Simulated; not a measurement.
# Sm2Ni4Sn4, PBE: a self-consistent calculation at fixed positions

Program: an electronic-structure code (development build), plane waves with its own PAW datasets. The cell is strained, with displaced atoms. It was generated, and needn't be a real material.

## Input

Lengths are in Å, energies in eV and positions fractional. Keys for the starting density, mixing and convergence are left out.

```yaml
crystal:
  lattice:
    - [-2.147977, 2.163952, 5.068997]
    - [4.435614, 0.002669, 0.059616]
    - [2.153315, 6.517724, -5.077931]
  atoms:
    - { symbol: Sm, position: [0.994209, 0.010325, 0.99432] }
    - { symbol: Sm, position: [0.493564, 0.004862, 0.497943] }
    - { symbol: Ni, position: [0.102961, 0.246179, 0.60304] }
    - { symbol: Ni, position: [0.628593, 0.257867, 0.130605] }
    - { symbol: Ni, position: [0.361047, 0.727592, 0.873059] }
    - { symbol: Ni, position: [0.897603, 0.713293, 0.396909] }
    - { symbol: Sn, position: [0.092172, 0.356197, 0.30999] }
    - { symbol: Sn, position: [0.594364, 0.369777, 0.822575] }
    - { symbol: Sn, position: [0.441527, 0.662046, 0.182988] }
    - { symbol: Sn, position: [0.924548, 0.610539, 0.677] }
kpoints:
  mp_grid: { grid: [4, 5, 3], shift: [0.0, 0.0, 0.5] }
magnetization:
  spin_polarized: false
scf:
  occupations: { method: fermi_dirac }
  lower_state_search: "off"
hamiltonian:
  pseudopotentials: { kind: paw }
  xc: pbe
basis:
  ecutwfc: 420
```

## Result

- Free energy: -63938.0651 eV per cell, -6393.8065 eV per atom (its zero depends on the PAW datasets)
- Energy extrapolated to zero smearing: -63937.1756 eV per cell
- Valence electrons: 160
- k-points at the start of the run: 31
- Spin: not polarised

Electrons near each atom are the smooth valence density's integral over a sphere (radii in Å: Sm 1.40, Ni 1.38, Sn 1.40). The spheres may overlap, only waves up to 11 Å⁻¹ are summed, and the values aren't ionic charges.

| Atom | Electrons |
|---|---|
| Sm 1 | 13.63 |
| Sm 2 | 13.67 |
| Ni 3 | 17.64 |
| Ni 4 | 17.66 |
| Ni 5 | 17.60 |
| Ni 6 | 17.71 |
| Sn 7 | 12.65 |
| Sn 8 | 12.59 |
| Sn 9 | 12.64 |
| Sn 10 | 12.74 |

Long-wave Fourier components of the smooth valence density, as its integral over the cell times exp(-iG·r), in electrons:

| h k l | d, Å | Re | Im |
|---|---|---|---|
| 0 0 1 | 7.994 | -3.22 | -0.57 |
| 1 0 0 | 5.348 | 3.92 | 0.45 |
| 1 0 -1 | 5.100 | -36.5 | -1.33 |
| 0 1 0 | 4.107 | -10.4 | -1.88 |
| 1 -1 -1 | 4.027 | -5.12 | 4.01 |
| 0 0 2 | 3.997 | 2.41 | 0.47 |
| 1 0 1 | 3.991 | -16.4 | 3.71 |
| 0 1 1 | 3.896 | -1.54 | -0.46 |
| 1 -1 0 | 3.857 | -6.45 | -0.71 |
| 1 0 -2 | 3.695 | 2.06 | -0.66 |
| 0 1 -1 | 3.451 | 3.36 | 1.19 |
| 1 -1 -2 | 3.383 | 2.36 | -1.50 |
| 0 1 2 | 3.104 | -3.63 | -3.24 |
| 1 -1 1 | 3.100 | -2.96 | 3.58 |

This state isn't known to be the ground state.
